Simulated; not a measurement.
# V9N9, PBE: a self-consistent calculation at fixed positions

Program: an electronic-structure code (development build), plane waves with its own PAW datasets. The cell is a slab in vacuum. It was generated, and needn't be a real material.

## Input

Lengths are in Å, energies in eV and positions fractional. Keys for the starting density, mixing and convergence are left out.

```yaml
crystal:
  lattice:
    - [2.860605, 0.0, 0.0]
    - [1.429992, -2.442049, 0.0]
    - [0.0, 0.0, 31.98643]
  atoms:
    - { symbol: V, position: [0.596586, 0.561872, 0.01718] }
    - { symbol: V, position: [0.925713, 0.889681, 0.093538] }
    - { symbol: V, position: [0.23776, 0.250672, 0.165961] }
    - { symbol: V, position: [0.619033, 0.523897, 0.245636] }
    - { symbol: V, position: [0.93201, 0.833136, 0.318776] }
    - { symbol: V, position: [0.253602, 0.162209, 0.396724] }
    - { symbol: V, position: [0.595799, 0.436164, 0.471728] }
    - { symbol: V, position: [0.904792, 0.772221, 0.548222] }
    - { symbol: V, position: [0.272098, 0.079778, 0.620233] }
    - { symbol: "N", position: [0.319315, 0.210106, 0.056717] }
    - { symbol: "N", position: [0.582014, 0.55515, 0.133539] }
    - { symbol: "N", position: [0.902943, 0.885909, 0.207837] }
    - { symbol: "N", position: [0.255559, 0.156133, 0.280204] }
    - { symbol: "N", position: [0.573848, 0.482141, 0.35868] }
    - { symbol: "N", position: [0.940968, 0.831803, 0.432368] }
    - { symbol: "N", position: [0.250724, 0.127501, 0.507822] }
    - { symbol: "N", position: [0.605515, 0.401426, 0.583149] }
    - { symbol: "N", position: [0.916357, 0.699757, 0.659961] }
kpoints:
  mp_grid: { grid: [7, 7, 1], shift: [0.0, 0.0, 0.0] }
magnetization:
  spin_polarized: false
scf:
  occupations: { method: fermi_dirac }
  lower_state_search: "off"
hamiltonian:
  pseudopotentials: { kind: paw }
  xc: pbe
basis:
  ecutwfc: 420
```

## Result

- Free energy: -29680.8051 eV per cell, -1648.9336 eV per atom (its zero depends on the PAW datasets)
- Energy extrapolated to zero smearing: -29680.5693 eV per cell
- Valence electrons: 162
- k-points at the start of the run: 25
- Spin: not polarised

Electrons near each atom are the smooth valence density's integral over a sphere (radii in Å: V 1.40, N 1.02). The spheres may overlap, only waves up to 11 Å⁻¹ are summed, and the values aren't ionic charges.

| Atom | Electrons |
|---|---|
| V 1 | 12.44 |
| V 2 | 13.26 |
| V 3 | 13.42 |
| V 4 | 13.51 |
| V 5 | 13.13 |
| V 6 | 13.37 |
| V 7 | 13.33 |
| V 8 | 13.37 |
| V 9 | 13.14 |
| N 10 | 5.11 |
| N 11 | 5.21 |
| N 12 | 5.08 |
| N 13 | 5.20 |
| N 14 | 5.10 |
| N 15 | 5.17 |
| N 16 | 5.13 |
| N 17 | 5.21 |
| N 18 | 4.60 |

Long-wave Fourier components of the smooth valence density, as its integral over the cell times exp(-iG·r), in electrons:

| h k l | d, Å | Re | Im |
|---|---|---|---|
| 0 0 1 | 31.986 | -31.0 | -55.9 |
| 0 0 2 | 15.993 | 18.5 | -29.3 |
| 0 0 3 | 10.662 | 2.56 | 0.54 |
| 0 0 4 | 7.997 | -6.34 | -13.8 |
| 0 0 5 | 6.397 | 8.14 | -10.9 |
| 0 0 6 | 5.331 | 1.01 | 2.58 |
| 0 0 7 | 4.569 | 1.84 | -6.21 |
| 0 0 8 | 3.998 | 7.75 | -7.84 |
| 0 0 9 | 3.554 | 1.69 | -1.83 |
| 0 0 10 | 3.199 | -0.34 | -4.13 |
| 0 0 11 | 2.908 | 7.38 | -3.72 |
| 0 0 12 | 2.666 | 8.06 | 8.16 |
| 1 0 0 | 2.469 | 0.10 | 2.03 |
| 1 1 0 | 2.468 | -2.75 | -1.39 |

This state isn't known to be the ground state.
